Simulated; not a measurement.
# Ba2YCu3O7, PBE: a self-consistent calculation at fixed positions

Program: an electronic-structure code (development build), plane waves with its own PAW datasets. The cell is strained, with displaced atoms. It was generated, and needn't be a real material.

## Input

Lengths are in Å, energies in eV and positions fractional. Keys for the starting density, mixing and convergence are left out.

```yaml
crystal:
  lattice:
    - [3.813524, 0.016613, -0.02261]
    - [0.016893, 3.799964, -0.012539]
    - [-0.069097, -0.037682, 12.032987]
  atoms:
    - { symbol: Ba, position: [0.509294, 0.485014, 0.184945] }
    - { symbol: Ba, position: [0.492537, 0.546341, 0.81725] }
    - { symbol: "Y", position: [0.506197, 0.511892, 0.494718] }
    - { symbol: Cu, position: [0.988937, 0.966837, 0.004011] }
    - { symbol: Cu, position: [0.000517, 0.966622, 0.346211] }
    - { symbol: Cu, position: [0.045604, 0.978862, 0.649851] }
    - { symbol: O, position: [0.045176, 0.967378, 0.151883] }
    - { symbol: O, position: [0.001942, 0.992125, 0.851923] }
    - { symbol: O, position: [0.493003, 0.999224, 0.388935] }
    - { symbol: O, position: [0.491827, 0.004539, 0.611621] }
    - { symbol: O, position: [0.044248, 0.491667, 0.376654] }
    - { symbol: O, position: [0.007684, 0.503912, 0.612055] }
    - { symbol: O, position: [0.991036, 0.508499, 0.996306] }
kpoints:
  mp_grid: { grid: [5, 5, 2], shift: [0.0, 0.5, 0.5] }
magnetization:
  spin_polarized: false
scf:
  occupations: { method: fermi_dirac }
  lower_state_search: "off"
hamiltonian:
  pseudopotentials: { kind: paw }
  xc: pbe
basis:
  ecutwfc: 420
```

## Result

- Free energy: -39600.2953 eV per cell, -3046.1766 eV per atom (its zero depends on the PAW datasets)
- Energy extrapolated to zero smearing: -39600.2236 eV per cell
- Valence electrons: 130
- k-points at the start of the run: 25
- Spin: not polarised

Electrons near each atom are the smooth valence density's integral over a sphere (radii in Å: Ba 1.40, Y 1.40, Cu 1.40, O 0.95). The spheres may overlap, only waves up to 11 Å⁻¹ are summed, and the values aren't ionic charges.

| Atom | Electrons |
|---|---|
| Ba 1 | 7.41 |
| Ba 2 | 7.43 |
| Y 3 | 9.07 |
| Cu 4 | 19.85 |
| Cu 5 | 19.15 |
| Cu 6 | 19.30 |
| O 7 | 5.67 |
| O 8 | 5.64 |
| O 9 | 5.70 |
| O 10 | 5.71 |
| O 11 | 5.71 |
| O 12 | 5.68 |
| O 13 | 5.66 |

Long-wave Fourier components of the smooth valence density, as its integral over the cell times exp(-iG·r), in electrons:

| h k l | d, Å | Re | Im |
|---|---|---|---|
| 0 0 1 | 12.032 | -10.7 | -1.36 |
| 0 0 2 | 6.016 | 9.79 | -0.01 |
| 0 0 3 | 4.011 | 36.5 | 0.81 |
| 1 0 0 | 3.813 | 45.1 | -6.45 |
| 0 1 0 | 3.800 | 35.1 | 11.4 |
| 1 0 -1 | 3.647 | 9.62 | 5.28 |
| 0 1 -1 | 3.630 | 0.76 | 1.12 |
| 1 0 1 | 3.623 | 13.8 | 3.58 |
| 0 1 1 | 3.617 | 0.64 | 1.35 |
| 1 0 -2 | 3.238 | 9.57 | 3.60 |
| 0 1 -2 | 3.222 | -1.48 | 2.76 |
| 1 0 2 | 3.204 | 1.91 | 2.62 |
| 0 1 2 | 3.204 | -3.73 | -0.44 |
| 0 0 4 | 3.008 | -23.8 | -2.29 |

This state isn't known to be the ground state.
